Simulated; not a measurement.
# Ge2Dy2, PBE: a self-consistent calculation at fixed positions

Program: an electronic-structure code (development build), plane waves with its own PAW datasets. The cell is a known structure type with other elements put in, at an estimated volume. It was generated, and needn't be a real material.

## Input

Lengths are in Å, energies in eV and positions fractional. Keys for the starting density, mixing and convergence are left out.

```yaml
crystal:
  lattice:
    - [4.3144745, 0.0, 0.0]
    - [2.15723725, -5.35114451, 0.0]
    - [0.0, 0.0, -3.91909395]
  atoms:
    - { symbol: Ge, position: [0.0745, 0.851, 0.75] }
    - { symbol: Ge, position: [0.9255, 0.149, 0.25] }
    - { symbol: Dy, position: [0.359, 0.282, 0.75] }
    - { symbol: Dy, position: [0.641, 0.718, 0.25] }
kpoints:
  mp_grid: { grid: [5, 4, 5], shift: [0.0, 0.0, 0.5] }
magnetization:
  spin_polarized: true
scf:
  occupations: { method: fermi_dirac, width: 0.0654 }
hamiltonian:
  pseudopotentials: { kind: paw }
  xc: pbe
basis:
  ecutwfc: 420
```

## Result

- Free energy: -29803.8792 eV per cell, -7450.9698 eV per atom (its zero depends on the PAW datasets)
- Energy extrapolated to zero smearing: -29803.7941 eV per cell
- Valence electrons: 68
- k-points at the start of the run: 33
- Spin: collinear
- Total spin moment of the cell: about 9.5 μB

Electrons near each atom are the smooth valence density's integral over a sphere (radii in Å: Ge 1.40, Dy 1.40). The spheres may overlap, only waves up to 11 Å⁻¹ are summed, and the values aren't ionic charges. The spin moments are the program's own, from other spheres that don't overlap.

| Atom | Electrons | Spin moment, μB |
|---|---|---|
| Ge 1 | 13.16 | -0.02 |
| Ge 2 | 13.16 | -0.02 |
| Dy 3 | 17.86 | 4.67 |
| Dy 4 | 17.86 | 4.67 |

Long-wave Fourier components of the smooth valence density, as its integral over the cell times exp(-iG·r), in electrons:

| h k l | d, Å | Re | Im |
|---|---|---|---|
| 0 1 0 | 5.351 | 7.81 | 0.00 |
| 1 0 0 | 4.002 | 0.95 | 0.00 |
| 1 1 0 | 4.002 | 0.95 | 0.00 |
| 0 1 1 | 3.162 | 9.37 | 0.00 |
| 0 1 -1 | 3.162 | -9.37 | 0.00 |
| 1 0 1 | 2.800 | 26.9 | 0.00 |
| 1 0 -1 | 2.800 | -26.9 | 0.00 |
| 1 1 1 | 2.800 | -26.9 | 0.00 |
| 1 1 -1 | 2.800 | 26.9 | 0.00 |
| 1 2 0 | 2.749 | 23.8 | 0.00 |
| 1 -1 0 | 2.749 | 23.8 | 0.00 |
| 0 2 0 | 2.676 | -26.7 | 0.00 |
| 1 2 1 | 2.251 | -24.8 | 0.00 |
| 1 2 -1 | 2.251 | 24.8 | 0.00 |

This state isn't known to be the ground state. An open f shell has many self-consistent states, and a run often ends in a higher one.
